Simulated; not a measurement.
# Y6Bi6, LDA: a self-consistent calculation at fixed positions

Program: an electronic-structure code (development build), plane waves with its own PAW datasets. The cell is a known structure type with other elements put in, then strained and with its atoms displaced. It was generated, and needn't be a real material.

## Input

Lengths are in Å, energies in eV and positions fractional. Keys for the starting density, mixing and convergence are left out.

```yaml
crystal:
  lattice:
    - [4.243457, -0.04259, 0.072704]
    - [2.181177, -5.912551, -0.085608]
    - [-0.269953, -0.324434, -14.806364]
  atoms:
    - { symbol: "Y", position: [0.073067, 0.828877, 0.87744] }
    - { symbol: "Y", position: [0.850633, 0.141931, 0.400991] }
    - { symbol: "Y", position: [0.938727, 0.081607, 0.141147] }
    - { symbol: "Y", position: [0.059898, 0.833779, 0.594389] }
    - { symbol: "Y", position: [0.350942, 0.215513, 0.7392] }
    - { symbol: "Y", position: [0.650275, 0.762083, 0.262108] }
    - { symbol: Bi, position: [0.64012, 0.581001, 0.733119] }
    - { symbol: Bi, position: [0.313299, 0.407002, 0.243213] }
    - { symbol: Bi, position: [0.590219, 0.734598, 0.436667] }
    - { symbol: Bi, position: [0.393698, 0.273098, 0.957855] }
    - { symbol: Bi, position: [0.330183, 0.25208, 0.560448] }
    - { symbol: Bi, position: [0.733554, 0.681749, 0.059938] }
kpoints:
  mp_grid: { grid: [5, 3, 2], shift: [0.0, 0.5, 0.0] }
magnetization:
  spin_polarized: false
scf:
  occupations: { method: fermi_dirac }
  lower_state_search: "off"
hamiltonian:
  pseudopotentials: { kind: paw }
  xc: lda
basis:
  ecutwfc: 420
```

## Result

- Free energy: -94994.1177 eV per cell, -7916.1765 eV per atom (its zero depends on the PAW datasets)
- Energy extrapolated to zero smearing: -94993.9329 eV per cell
- Valence electrons: 156
- k-points at the start of the run: 16
- Spin: not polarised

Electrons near each atom are the smooth valence density's integral over a sphere (radii in Å: Y 1.40, Bi 1.40). The spheres may overlap, only waves up to 11 Å⁻¹ are summed, and the values aren't ionic charges.

| Atom | Electrons |
|---|---|
| Y 1 | 8.73 |
| Y 2 | 8.84 |
| Y 3 | 8.82 |
| Y 4 | 8.85 |
| Y 5 | 9.01 |
| Y 6 | 9.13 |
| Bi 7 | 13.03 |
| Bi 8 | 13.01 |
| Bi 9 | 13.12 |
| Bi 10 | 12.84 |
| Bi 11 | 13.10 |
| Bi 12 | 12.89 |

Long-wave Fourier components of the smooth valence density, as the integral over the cell of the density times exp(-iG·r), in electrons:

| h k l | d, Å | Re | Im |
|---|---|---|---|
| 0 0 1 | 14.790 | -4.91 | -2.94 |
| 0 0 2 | 7.395 | 0.13 | -5.46 |
| 0 1 0 | 5.886 | -5.63 | 2.47 |
| 0 1 1 | 5.552 | -0.64 | -1.37 |
| 0 1 -1 | 5.390 | -9.20 | 0.88 |
| 0 0 3 | 4.930 | 1.13 | 0.40 |
| 0 1 2 | 4.705 | 9.52 | 2.21 |
| 0 1 -2 | 4.511 | 15.9 | -2.73 |
| 1 1 0 | 4.017 | -15.2 | 6.45 |
| 1 0 0 | 3.963 | -18.4 | 1.49 |
| 1 1 -1 | 3.896 | -0.20 | 6.08 |
| 1 0 -1 | 3.875 | -8.48 | 4.55 |
| 0 1 3 | 3.862 | 5.35 | 0.12 |
| 1 1 1 | 3.858 | -3.09 | 8.68 |

This state isn't known to be the ground state.
